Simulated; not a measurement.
# Cs2Gd2Cd2Te5P, PBE: a self-consistent calculation at fixed positions

Program: an electronic-structure code (development build), plane waves with its own PAW datasets. The cell is a crystal's, with a point defect. It was generated, and needn't be a real material.

## Input

Lengths are in Å, energies in eV and positions fractional. Keys for the starting density, mixing and convergence are left out.

```yaml
crystal:
  lattice:
    - [4.422276, -0.028041, -0.057187]
    - [2.263287, -8.283226, -0.247418]
    - [0.149779, -0.308177, -11.30703]
  atoms:
    - { symbol: Cs, position: [0.760727, 0.506042, 0.748831] }
    - { symbol: Cs, position: [0.247702, 0.49744, 0.250602] }
    - { symbol: Gd, position: [0.998944, 0.991575, 0.498771] }
    - { symbol: Gd, position: [0.992726, 0.003381, 0.000732] }
    - { symbol: Cd, position: [0.473624, 0.08677, 0.751977] }
    - { symbol: Cd, position: [0.547821, 0.918362, 0.247453] }
    - { symbol: Te, position: [0.357242, 0.252295, 0.547759] }
    - { symbol: Te, position: [0.636302, 0.751568, 0.043473] }
    - { symbol: Te, position: [0.631457, 0.74323, 0.454217] }
    - { symbol: Te, position: [0.377009, 0.251087, 0.950679] }
    - { symbol: Te, position: [0.069377, 0.869357, 0.748861] }
    - { symbol: P, position: [0.952329, 0.119742, 0.253375] }
kpoints:
  mp_grid: { grid: [4, 2, 2], shift: [0.0, 0.5, 0.5] }
magnetization:
  spin_polarized: false
scf:
  occupations: { method: fermi_dirac }
  lower_state_search: "off"
hamiltonian:
  pseudopotentials: { kind: paw }
  xc: pbe
basis:
  ecutwfc: 420
```

## Result

- Free energy: -82167.0924 eV per cell, -6847.2577 eV per atom (its zero depends on the PAW datasets)
- Energy extrapolated to zero smearing: -82166.2531 eV per cell
- Valence electrons: 179
- k-points at the start of the run: 8
- Spin: not polarised

Electrons near each atom are the smooth valence density's integral over a sphere (radii in Å: Cs 1.40, Gd 1.40, Cd 1.40, Te 1.40, P 1.39). The spheres may overlap, only waves up to 11 Å⁻¹ are summed, and the values aren't ionic charges.

| Atom | Electrons |
|---|---|
| Cs 1 | 6.70 |
| Cs 2 | 6.69 |
| Gd 3 | 15.82 |
| Gd 4 | 15.83 |
| Cd 5 | 18.88 |
| Cd 6 | 18.79 |
| Te 7 | 14.20 |
| Te 8 | 14.20 |
| Te 9 | 14.21 |
| Te 10 | 14.21 |
| Te 11 | 14.23 |
| P 12 | 4.23 |

Long-wave Fourier components of the smooth valence density, as its integral over the cell times exp(-iG·r), in electrons:

| h k l | d, Å | Re | Im |
|---|---|---|---|
| 0 0 1 | 11.292 | 0.25 | 11.1 |
| 0 1 0 | 8.260 | 62.6 | 7.90 |
| 0 1 1 | 6.843 | 22.5 | 5.12 |
| 0 1 -1 | 6.503 | -19.8 | -7.13 |
| 0 0 2 | 5.646 | 10.0 | 0.44 |
| 0 1 2 | 4.782 | -0.94 | -5.76 |
| 0 1 -2 | 4.549 | -2.46 | -5.06 |
| 1 1 0 | 4.283 | -26.3 | 6.89 |
| 1 0 0 | 4.258 | -22.6 | -1.22 |
| 0 2 0 | 4.130 | 3.27 | 8.66 |
| 1 1 1 | 4.057 | -14.9 | 9.22 |
| 1 0 1 | 3.999 | 12.3 | 8.73 |
| 1 0 -1 | 3.970 | -15.0 | -5.19 |
| 1 1 -1 | 3.954 | 14.2 | -6.82 |

This state isn't known to be the ground state.
